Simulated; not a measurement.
# ScYbAs2, PBE: a self-consistent calculation at fixed positions

Program: an electronic-structure code (development build), plane waves with its own PAW datasets. The cell is a known structure type with other elements put in, at an estimated volume. It was generated, and needn't be a real material.

## Input

Lengths are in Å, energies in eV and positions fractional. Keys for the starting density, mixing and convergence are left out.

```yaml
crystal:
  lattice:
    - [3.881419, 0.0, 0.0]
    - [-1.94071, 3.36141, 0.0]
    - [-1.94071, 1.120466, 6.988546]
  atoms:
    - { symbol: Sc, position: [0.0, 0.0, 0.0] }
    - { symbol: Yb, position: [0.5, 0.5, 0.5] }
    - { symbol: As, position: [0.1091, 0.8909, 0.3273] }
    - { symbol: As, position: [0.8909, 0.1091, 0.6727] }
kpoints:
  mp_grid: { grid: [5, 5, 3], shift: [0.0, 0.0, 0.5] }
magnetization:
  spin_polarized: false
scf:
  occupations: { method: fermi_dirac, width: 0.0165 }
  lower_state_search: "off"
hamiltonian:
  pseudopotentials: { kind: paw }
  xc: pbe
basis:
  ecutwfc: 420
```

## Result

- Free energy: -25642.1777 eV per cell, -6410.5444 eV per atom (its zero depends on the PAW datasets)
- Energy extrapolated to zero smearing: -25642.1744 eV per cell
- Valence electrons: 65
- k-points at the start of the run: 24
- Spin: not polarised

Electrons near each atom are the smooth valence density's integral over a sphere (radii in Å: Sc 1.40, Yb 1.40, As 1.40). The spheres may overlap, only waves up to 11 Å⁻¹ are summed, and the values aren't ionic charges.

| Atom | Electrons |
|---|---|
| Sc 1 | 9.78 |
| Yb 2 | 22.63 |
| As 3 | 14.51 |
| As 4 | 14.51 |

Long-wave Fourier components of the smooth valence density, as its integral over the cell times exp(-iG·r), in electrons:

| h k l | d, Å | Re | Im |
|---|---|---|---|
| 0 0 1 | 6.989 | -25.3 | 0.00 |
| 0 0 2 | 3.494 | 12.1 | 0.00 |
| 0 1 0 | 3.319 | 6.21 | 0.00 |
| 1 0 0 | 3.319 | 6.21 | 0.00 |
| 1 -1 -1 | 3.319 | 6.20 | 0.00 |
| 0 1 1 | 3.201 | 27.9 | 0.00 |
| 1 0 -1 | 3.201 | 27.9 | 0.00 |
| 1 -1 0 | 3.201 | 27.9 | 0.00 |
| 0 1 -1 | 2.829 | 3.99 | 0.00 |
| 1 0 1 | 2.829 | 3.99 | 0.00 |
| 1 -1 -2 | 2.829 | 3.99 | 0.00 |
| 0 1 2 | 2.623 | -27.0 | 0.00 |
| 1 0 -2 | 2.623 | -27.0 | 0.00 |
| 1 -1 1 | 2.623 | -27.0 | 0.00 |

This state isn't known to be the ground state.
